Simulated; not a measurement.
# F12Sb2Co, r2SCAN: a self-consistent calculation at fixed positions

Program: an electronic-structure code (development build), plane waves with its own PAW datasets. The cell is a known structure type with other elements put in, at an estimated volume. It was generated, and needn't be a real material.

## Input

Lengths are in Å, energies in eV and positions fractional. Keys for the starting density, mixing and convergence are left out.

```yaml
crystal:
  lattice:
    - [5.15600021, 0.0, 0.0]
    - [2.55040118, 4.90762841, 0.0]
    - [0.12823719, 2.68670193, 8.43430081]
  atoms:
    - { symbol: F, position: [0.958, 0.2364, 0.5706] }
    - { symbol: F, position: [0.042, 0.7636, 0.4294] }
    - { symbol: F, position: [0.975, 0.2397, 0.8626] }
    - { symbol: F, position: [0.025, 0.7603, 0.1374] }
    - { symbol: Sb, position: [0.23136, 0.99248, 0.76257] }
    - { symbol: Sb, position: [0.76864, 0.00752, 0.23743] }
    - { symbol: F, position: [0.519, 0.7717, 0.9325] }
    - { symbol: F, position: [0.481, 0.2283, 0.0675] }
    - { symbol: Co, position: [0.5, 0.5, 0.5] }
    - { symbol: F, position: [0.4715, 0.7789, 0.631] }
    - { symbol: F, position: [0.5285, 0.2211, 0.369] }
    - { symbol: F, position: [0.05, 0.7649, 0.7903] }
    - { symbol: F, position: [0.95, 0.2351, 0.2097] }
    - { symbol: F, position: [0.4104, 0.232, 0.6904] }
    - { symbol: F, position: [0.5896, 0.768, 0.3096] }
kpoints:
  mp_grid: { grid: [4, 4, 2], shift: [0.0, 0.5, 0.5] }
magnetization:
  spin_polarized: false
scf:
  occupations: { method: fermi_dirac }
  lower_state_search: "off"
hamiltonian:
  pseudopotentials: { kind: paw }
  xc: r2scan
basis:
  ecutwfc: 500
```

## Result

- Free energy: -27845.8391 eV per cell, -1856.3893 eV per atom (its zero depends on the PAW datasets)
- Energy extrapolated to zero smearing: -27845.7376 eV per cell
- Valence electrons: 131
- k-points at the start of the run: 16
- Spin: not polarised

Electrons near each atom are the smooth valence density's integral over a sphere (radii in Å: F 0.96, Sb 1.40, Co 1.39). The spheres may overlap, only waves up to 11 Å⁻¹ are summed, and the values aren't ionic charges.

| Atom | Electrons |
|---|---|
| F 1 | 6.77 |
| F 2 | 6.77 |
| F 3 | 6.78 |
| F 4 | 6.78 |
| Sb 5 | 14.50 |
| Sb 6 | 14.50 |
| F 7 | 6.78 |
| F 8 | 6.78 |
| Co 9 | 15.98 |
| F 10 | 6.78 |
| F 11 | 6.78 |
| F 12 | 6.77 |
| F 13 | 6.77 |
| F 14 | 6.78 |
| F 15 | 6.78 |

Long-wave Fourier components of the smooth valence density, as the integral over the cell of the density times exp(-iG·r), in electrons:

| h k l | d, Å | Re | Im |
|---|---|---|---|
| 0 0 1 | 8.434 | -15.6 | 0.00 |
| 0 1 1 | 4.746 | 14.7 | 0.00 |
| 0 1 0 | 4.676 | 16.4 | 0.00 |
| 1 0 0 | 4.535 | -10.5 | 0.00 |
| 1 1 0 | 4.495 | 18.8 | 0.00 |
| 1 1 1 | 4.261 | 14.6 | 0.00 |
| 1 0 -1 | 4.234 | -13.8 | 0.00 |
| 0 0 2 | 4.217 | -13.7 | 0.00 |
| 1 0 1 | 3.791 | 42.4 | 0.00 |
| 0 1 2 | 3.748 | -42.4 | 0.00 |
| 1 1 -1 | 3.726 | -41.5 | 0.00 |
| 0 1 -1 | 3.647 | 15.1 | 0.00 |
| 1 1 2 | 3.356 | 14.9 | 0.00 |
| 1 0 -2 | 3.314 | -16.9 | 0.00 |

This state isn't known to be the ground state. Spin polarisation was switched off, and a magnetic state may lie much lower.
